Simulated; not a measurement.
# W, CAM-B3LYP: a self-consistent calculation at fixed positions

Program: an electronic-structure code (development build), plane waves with its own PAW datasets. The system is an isolated atom, molecule or cluster in a periodic box.

## Input

Lengths are in Å, energies in eV and positions fractional. Keys for the starting density, mixing and convergence are left out.

```yaml
crystal:
  lattice:
    - [7.722618, 0.0, 0.0]
    - [0.0, 7.541127, 0.0]
    - [0.0, 0.0, 7.766099]
  atoms:
    - { symbol: W, position: [0.5, 0.5, 0.5], spin: 4.0 }
kpoints:
  mp_grid: { grid: [1, 1, 1], shift: [0, 0, 0] }
magnetization:
  spin_polarized: true
scf:
  occupations: { method: fermi_dirac, width: 0.0389 }
hamiltonian:
  pseudopotentials: { kind: paw }
  xc: cam_b3lyp
basis:
  ecutwfc: 420
```

## Result

- Free energy: -10404.7782 eV per cell, -10404.7782 eV per atom (its zero depends on the PAW datasets)
- Energy extrapolated to zero smearing: -10404.7782 eV per cell
- Valence electrons: 14
- k-points at the start of the run: 1
- Spin: collinear
- Total spin moment of the cell: about 4.0 μB

Electrons near each atom are the smooth valence density's integral over a sphere (radii in Å: W 1.40). The spheres may overlap, only waves up to 11 Å⁻¹ are summed, and the values aren't ionic charges. The spin moments are the program's own, from other spheres that don't overlap.

| Atom | Electrons | Spin moment, μB |
|---|---|---|
| W 1 | 11.83 | 4.01 |

Long-wave Fourier components of the smooth valence density, as its integral over the cell times exp(-iG·r), in electrons:

| h k l | d, Å | Re | Im |
|---|---|---|---|
| 0 0 1 | 7.766 | -12.4 | 0.00 |
| 1 0 0 | 7.723 | -12.4 | 0.00 |
| 0 1 0 | 7.541 | -12.3 | 0.00 |
| 1 0 1 | 5.476 | 11.1 | 0.00 |
| 1 0 -1 | 5.476 | 11.1 | 0.00 |
| 0 1 1 | 5.410 | 11.1 | 0.00 |
| 0 1 -1 | 5.410 | 11.0 | 0.00 |
| 1 1 0 | 5.395 | 11.0 | 0.00 |
| 1 -1 0 | 5.395 | 11.1 | 0.00 |
| 1 1 1 | 4.431 | -10.0 | 0.00 |
| 1 1 -1 | 4.431 | -9.98 | 0.00 |
| 1 -1 1 | 4.431 | -10.0 | 0.00 |
| 1 -1 -1 | 4.431 | -10.0 | 0.00 |
| 0 0 2 | 3.883 | 9.21 | 0.00 |

This state isn't known to be the ground state.
